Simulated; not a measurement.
# PbGeS4Li2, r2SCAN: a self-consistent calculation at fixed positions

Program: an electronic-structure code (development build), plane waves with its own PAW datasets. The cell matches entry 4002652 of the Crystallography Open Database, at 1.000 times its volume per atom.

## Input

Lengths are in Å, energies in eV and positions fractional. Keys for the starting density, mixing and convergence are left out.

```yaml
crystal:
  lattice:
    - [-3.260915, 3.260915, 3.879811]
    - [3.260915, -3.260915, 3.879811]
    - [3.260915, 3.260915, -3.879811]
  atoms:
    - { symbol: Pb, position: [0.0, 0.0, 0.0] }
    - { symbol: Ge, position: [0.5, 0.5, 0.0] }
    - { symbol: S, position: [0.4654, 0.4654, 0.606] }
    - { symbol: S, position: [0.5346, 0.1406, 0.0] }
    - { symbol: S, position: [0.8594, 0.8594, 0.394] }
    - { symbol: S, position: [0.1406, 0.5346, 0.0] }
    - { symbol: Li, position: [0.75, 0.25, 0.5] }
    - { symbol: Li, position: [0.25, 0.75, 0.5] }
kpoints:
  mp_grid: { grid: [4, 4, 4], shift: [0.5, 0.5, 0.5] }
magnetization:
  spin_polarized: false
scf:
  occupations: { method: cold, width: 0.1367 }
  lower_state_search: "off"
hamiltonian:
  pseudopotentials: { kind: paw }
  xc: r2scan
basis:
  ecutwfc: 500
```

## Result

- Free energy: -20264.9124 eV per cell, -2533.1140 eV per atom (its zero depends on the PAW datasets)
- Energy extrapolated to zero smearing: -20264.9124 eV per cell
- Valence electrons: 58
- k-points at the start of the run: 11
- Spin: not polarised

Electrons near each atom are the smooth valence density's integral over a sphere (radii in Å: Pb 1.40, Ge 1.40, S 1.32, Li 1.40). The spheres may overlap, only waves up to 11 Å⁻¹ are summed, and the values aren't ionic charges.

| Atom | Electrons |
|---|---|
| Pb 1 | 11.77 |
| Ge 2 | 13.42 |
| S 3 | 5.40 |
| S 4 | 5.40 |
| S 5 | 5.40 |
| S 6 | 5.40 |
| Li 7 | 2.83 |
| Li 8 | 2.83 |

Long-wave Fourier components of the smooth valence density, as its integral over the cell times exp(-iG·r), in electrons:

| h k l | d, Å | Re | Im |
|---|---|---|---|
| 1 0 0 | 4.993 | -4.24 | 0.00 |
| 0 1 0 | 4.993 | -4.24 | 0.00 |
| 0 1 -1 | 4.993 | -4.24 | 0.00 |
| 1 0 -1 | 4.993 | -4.24 | 0.00 |
| 0 0 1 | 4.612 | 19.0 | 0.00 |
| 1 -1 0 | 4.612 | 19.0 | 0.00 |
| 1 1 -1 | 3.880 | 9.01 | 0.00 |
| 1 -1 1 | 3.261 | 12.3 | 0.00 |
| 1 -1 -1 | 3.261 | 12.3 | 0.00 |
| 1 1 0 | 2.969 | 20.1 | 8.37 |
| 1 1 -2 | 2.969 | 20.1 | 8.37 |
| 2 0 -1 | 2.969 | 20.1 | -8.37 |
| 0 2 -1 | 2.969 | 20.1 | -8.37 |
| 0 1 1 | 2.730 | -1.11 | -4.54 |

This state isn't known to be the ground state.
